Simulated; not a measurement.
# Tl4Zr2Se6, PBE: a self-consistent calculation at fixed positions

Program: an electronic-structure code (development build), plane waves with its own PAW datasets. The cell is a known structure type with other elements put in, then strained and with its atoms displaced. It was generated, and needn't be a real material.

## Input

Lengths are in Å, energies in eV and positions fractional. Keys for the starting density, mixing and convergence are left out.

```yaml
crystal:
  lattice:
    - [8.258366, -0.12095, 0.056322]
    - [-0.057568, 3.966435, -0.029186]
    - [-1.319324, -0.05882, 10.183011]
  atoms:
    - { symbol: Tl, position: [0.070695, 0.263782, 0.658538] }
    - { symbol: Tl, position: [0.923689, 0.760953, 0.336078] }
    - { symbol: Tl, position: [0.745028, 0.211701, 0.988476] }
    - { symbol: Tl, position: [0.245385, 0.777224, 0.986134] }
    - { symbol: Zr, position: [0.402261, 0.231595, 0.311074] }
    - { symbol: Zr, position: [0.566848, 0.78529, 0.65279] }
    - { symbol: Se, position: [0.127381, 0.252629, 0.197728] }
    - { symbol: Se, position: [0.852851, 0.743253, 0.817503] }
    - { symbol: Se, position: [0.464771, 0.257062, 0.790064] }
    - { symbol: Se, position: [0.562494, 0.694833, 0.237566] }
    - { symbol: Se, position: [0.693832, 0.232978, 0.511178] }
    - { symbol: Se, position: [0.308961, 0.716292, 0.489374] }
kpoints:
  mp_grid: { grid: [3, 5, 2], shift: [0.5, 0.5, 0.0] }
magnetization:
  spin_polarized: false
scf:
  occupations: { method: fermi_dirac }
  lower_state_search: "off"
hamiltonian:
  pseudopotentials: { kind: paw }
  xc: pbe
basis:
  ecutwfc: 420
```

## Result

- Free energy: -86968.3086 eV per cell, -7247.3590 eV per atom (its zero depends on the PAW datasets)
- Energy extrapolated to zero smearing: -86968.3043 eV per cell
- Valence electrons: 172
- k-points at the start of the run: 16
- Spin: not polarised

Electrons near each atom are the smooth valence density's integral over a sphere (radii in Å: Tl 1.40, Zr 1.40, Se 1.40). The spheres may overlap, only waves up to 11 Å⁻¹ are summed, and the values aren't ionic charges.

| Atom | Electrons |
|---|---|
| Tl 1 | 11.15 |
| Tl 2 | 11.17 |
| Tl 3 | 11.24 |
| Tl 4 | 11.15 |
| Zr 5 | 10.11 |
| Zr 6 | 10.04 |
| Se 7 | 15.11 |
| Se 8 | 15.04 |
| Se 9 | 15.14 |
| Se 10 | 15.17 |
| Se 11 | 15.10 |
| Se 12 | 15.14 |

Long-wave Fourier components of the smooth valence density, as its integral over the cell times exp(-iG·r), in electrons:

| h k l | d, Å | Re | Im |
|---|---|---|---|
| 0 0 1 | 10.191 | -13.5 | -0.38 |
| 1 0 0 | 8.194 | -17.2 | 2.43 |
| 1 0 -1 | 6.804 | 24.5 | 2.72 |
| 1 0 1 | 6.036 | -3.47 | -1.02 |
| 0 0 2 | 5.096 | -16.9 | 7.06 |
| 1 0 -2 | 4.585 | 10.6 | 2.11 |
| 1 0 2 | 4.108 | -7.25 | -1.79 |
| 2 0 0 | 4.097 | -1.86 | -2.85 |
| 2 0 -1 | 3.973 | 7.03 | 0.74 |
| 0 1 0 | 3.965 | -0.94 | -1.00 |
| 0 1 -1 | 3.714 | -1.06 | -5.29 |
| 0 1 1 | 3.677 | 6.59 | 1.51 |
| 2 0 1 | 3.650 | -18.3 | 0.77 |
| 1 -1 0 | 3.613 | 3.23 | 3.34 |

This state isn't known to be the ground state.
